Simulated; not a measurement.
# FH2, r2SCAN: a self-consistent calculation at fixed positions

Program: an electronic-structure code (development build), plane waves with its own PAW datasets. The cell is a known structure type with other elements put in, at an estimated volume. It was generated, and needn't be a real material.

## Input

Lengths are in Å, energies in eV and positions fractional. Keys for the starting density, mixing and convergence are left out.

```yaml
crystal:
  lattice:
    - [2.35855, 0.0, 0.0]
    - [-1.179275, 2.042568, 0.0]
    - [0.0, 0.0, 4.512693]
  atoms:
    - { symbol: F, position: [0.0, 0.0, 0.0] }
    - { symbol: H, position: [0.6667, 0.3333, 0.306] }
    - { symbol: H, position: [0.3333, 0.6667, 0.694] }
kpoints:
  mp_grid: { grid: [9, 9, 4], shift: [0.0, 0.0, 0.0] }
magnetization:
  spin_polarized: false
scf:
  occupations: { method: gaussian, width: 0.1377 }
  lower_state_search: "off"
hamiltonian:
  pseudopotentials: { kind: paw }
  xc: r2scan
basis:
  ecutwfc: 500
```

## Result

- Free energy: -835.6705 eV per cell, -278.5568 eV per atom (its zero depends on the PAW datasets)
- Energy extrapolated to zero smearing: -835.6642 eV per cell
- Valence electrons: 9
- k-points at the start of the run: 95
- Spin: not polarised

Electrons near each atom are the smooth valence density's integral over a sphere (radii in Å: F 0.96, H 0.66). The spheres may overlap, only waves up to 11 Å⁻¹ are summed, and the values aren't ionic charges.

| Atom | Electrons |
|---|---|
| F 1 | 6.58 |
| H 2 | 0.33 |
| H 3 | 0.33 |

Long-wave Fourier components of the smooth valence density, as its integral over the cell times exp(-iG·r), in electrons:

| h k l | d, Å | Re | Im |
|---|---|---|---|
| 0 0 1 | 4.513 | 5.87 | 0.00 |
| 0 0 2 | 2.256 | 4.07 | 0.00 |
| 0 1 0 | 2.043 | 3.79 | 0.00 |
| 1 0 0 | 2.043 | 3.79 | 0.00 |
| 1 -1 0 | 2.043 | 3.79 | 0.00 |
| 0 1 1 | 1.861 | 3.37 | 0.00 |
| 0 1 -1 | 1.861 | 4.01 | 0.00 |
| 1 0 1 | 1.861 | 4.01 | 0.00 |
| 1 0 -1 | 1.861 | 3.37 | 0.00 |
| 1 -1 1 | 1.861 | 3.37 | 0.00 |
| 1 -1 -1 | 1.861 | 4.01 | 0.00 |
| 0 1 2 | 1.514 | 2.91 | 0.00 |
| 0 1 -2 | 1.514 | 2.63 | 0.00 |
| 1 0 2 | 1.514 | 2.63 | 0.00 |

This state isn't known to be the ground state.
